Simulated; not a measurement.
# Sm2Ga2Te4, LDA: a self-consistent calculation at fixed positions

Program: an electronic-structure code (development build), plane waves with its own PAW datasets. The cell is a known structure type with other elements put in, at an estimated volume. It was generated, and needn't be a real material.

## Input

Lengths are in Å, energies in eV and positions fractional. Keys for the starting density, mixing and convergence are left out.

```yaml
crystal:
  lattice:
    - [4.400714, 0.0, 0.0]
    - [2.200357, -11.282403, 0.0]
    - [0.0, 0.0, -4.42441]
  atoms:
    - { symbol: Sm, position: [0.13863, 0.72274, 0.75] }
    - { symbol: Sm, position: [0.86137, 0.27726, 0.25] }
    - { symbol: Ga, position: [0.1538, 0.0, 0.0] }
    - { symbol: Ga, position: [0.8462, 0.0, 0.5] }
    - { symbol: Te, position: [0.40698, 0.18604, 0.75] }
    - { symbol: Te, position: [0.59302, 0.81396, 0.25] }
    - { symbol: Te, position: [0.75016, 0.49968, 0.75] }
    - { symbol: Te, position: [0.24984, 0.50032, 0.25] }
kpoints:
  mp_grid: { grid: [4, 2, 4], shift: [0.0, 0.0, 0.5] }
magnetization:
  spin_polarized: false
scf:
  occupations: { method: methfessel_paxton, width: 0.0237 }
  lower_state_search: "off"
hamiltonian:
  pseudopotentials: { kind: paw }
  xc: lda
basis:
  ecutwfc: 420
```

## Result

- Free energy: -50816.5146 eV per cell, -6352.0643 eV per atom (its zero depends on the PAW datasets)
- Energy extrapolated to zero smearing: -50816.5129 eV per cell
- Valence electrons: 122
- k-points at the start of the run: 12
- Spin: not polarised

Electrons near each atom are the smooth valence density's integral over a sphere (radii in Å: Sm 1.40, Ga 1.40, Te 1.40). The spheres may overlap, only waves up to 11 Å⁻¹ are summed, and the values aren't ionic charges.

| Atom | Electrons |
|---|---|
| Sm 1 | 13.68 |
| Sm 2 | 13.68 |
| Ga 3 | 11.97 |
| Ga 4 | 11.97 |
| Te 5 | 14.17 |
| Te 6 | 14.17 |
| Te 7 | 14.12 |
| Te 8 | 14.12 |

Long-wave Fourier components of the smooth valence density, as its integral over the cell times exp(-iG·r), in electrons:

| h k l | d, Å | Re | Im |
|---|---|---|---|
| 0 1 0 | 11.282 | 1.38 | 0.00 |
| 0 2 0 | 5.641 | 6.76 | 0.00 |
| 1 0 0 | 4.319 | 6.77 | 0.00 |
| 1 1 0 | 4.319 | 6.77 | 0.00 |
| 0 1 1 | 4.119 | -0.20 | 0.00 |
| 0 1 -1 | 4.119 | 0.20 | 0.00 |
| 1 2 0 | 3.798 | -2.57 | 0.00 |
| 1 -1 0 | 3.798 | -2.57 | 0.00 |
| 0 3 0 | 3.761 | -12.5 | 0.00 |
| 0 2 1 | 3.481 | 21.7 | 0.00 |
| 0 2 -1 | 3.481 | -21.7 | 0.00 |
| 1 3 0 | 3.151 | 23.6 | 0.00 |
| 1 -2 0 | 3.151 | 23.6 | 0.00 |
| 1 0 1 | 3.091 | 5.01 | -15.1 |

This state isn't known to be the ground state.
